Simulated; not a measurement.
# Pb2SrAl2, a composed functional: a self-consistent calculation at fixed positions

Program: an electronic-structure code (development build), plane waves with its own PAW datasets. The cell is strained, with displaced atoms. It was generated, and needn't be a real material.

## Input

Lengths are in Å, energies in eV and positions fractional. Keys for the starting density, mixing and convergence are left out.

```yaml
crystal:
  lattice:
    - [-0.078043, 4.399298, 0.004536]
    - [4.377813, -0.078043, -0.048313]
    - [2.210493, 2.154937, -5.773505]
  atoms:
    - { symbol: Pb, position: [0.381783, 0.378855, 0.266775] }
    - { symbol: Pb, position: [0.616752, 0.544789, 0.763969] }
    - { symbol: Sr, position: [0.950556, 0.109093, 0.017872] }
    - { symbol: Al, position: [0.822019, 0.145726, 0.480884] }
    - { symbol: Al, position: [0.235344, 0.733969, 0.497826] }
kpoints:
  mp_grid: { grid: [5, 5, 3], shift: [0.5, 0.0, 0.0] }
magnetization:
  spin_polarized: false
scf:
  occupations: { method: fermi_dirac, width: 0.0694 }
  lower_state_search: "off"
hamiltonian:
  pseudopotentials: { kind: paw }
  xc:
    exchange: { pbe: { weight: 1.0, kappa: 0.894, mu: 0.1997 } }
    correlation: pbesol
basis:
  ecutwfc: 420
```

## Result

- Free energy: -28395.0420 eV per cell, -5679.0084 eV per atom (its zero depends on the PAW datasets)
- Energy extrapolated to zero smearing: -28395.0293 eV per cell
- Valence electrons: 44
- k-points at the start of the run: 38
- Spin: not polarised

Electrons near each atom are the smooth valence density's integral over a sphere (radii in Å: Pb 1.40, Sr 1.40, Al 1.40). The spheres may overlap, only waves up to 11 Å⁻¹ are summed, and the values aren't ionic charges.

| Atom | Electrons |
|---|---|
| Pb 1 | 12.56 |
| Pb 2 | 12.45 |
| Sr 3 | 8.24 |
| Al 4 | 2.46 |
| Al 5 | 2.39 |

Long-wave Fourier components of the smooth valence density, as its integral over the cell times exp(-iG·r), in electrons:

| h k l | d, Å | Re | Im |
|---|---|---|---|
| 0 0 1 | 5.751 | 3.56 | -1.12 |
| 0 1 1 | 4.119 | -5.92 | -6.34 |
| 1 0 0 | 4.109 | -7.81 | 1.78 |
| 1 0 1 | 4.105 | -7.40 | 2.50 |
| 0 1 0 | 4.060 | -10.9 | -7.77 |
| 1 -1 0 | 3.158 | 16.8 | 1.15 |
| 1 1 1 | 3.048 | 17.4 | -0.41 |
| 0 1 2 | 2.915 | 15.8 | -2.76 |
| 1 0 -1 | 2.892 | 13.4 | 2.91 |
| 1 0 2 | 2.888 | 15.1 | -1.65 |
| 0 0 2 | 2.875 | -9.16 | 1.96 |
| 0 1 -1 | 2.853 | 10.2 | -0.09 |
| 1 -1 -1 | 2.788 | -0.79 | 3.83 |
| 1 -1 1 | 2.749 | 5.73 | 1.95 |

This state isn't known to be the ground state.
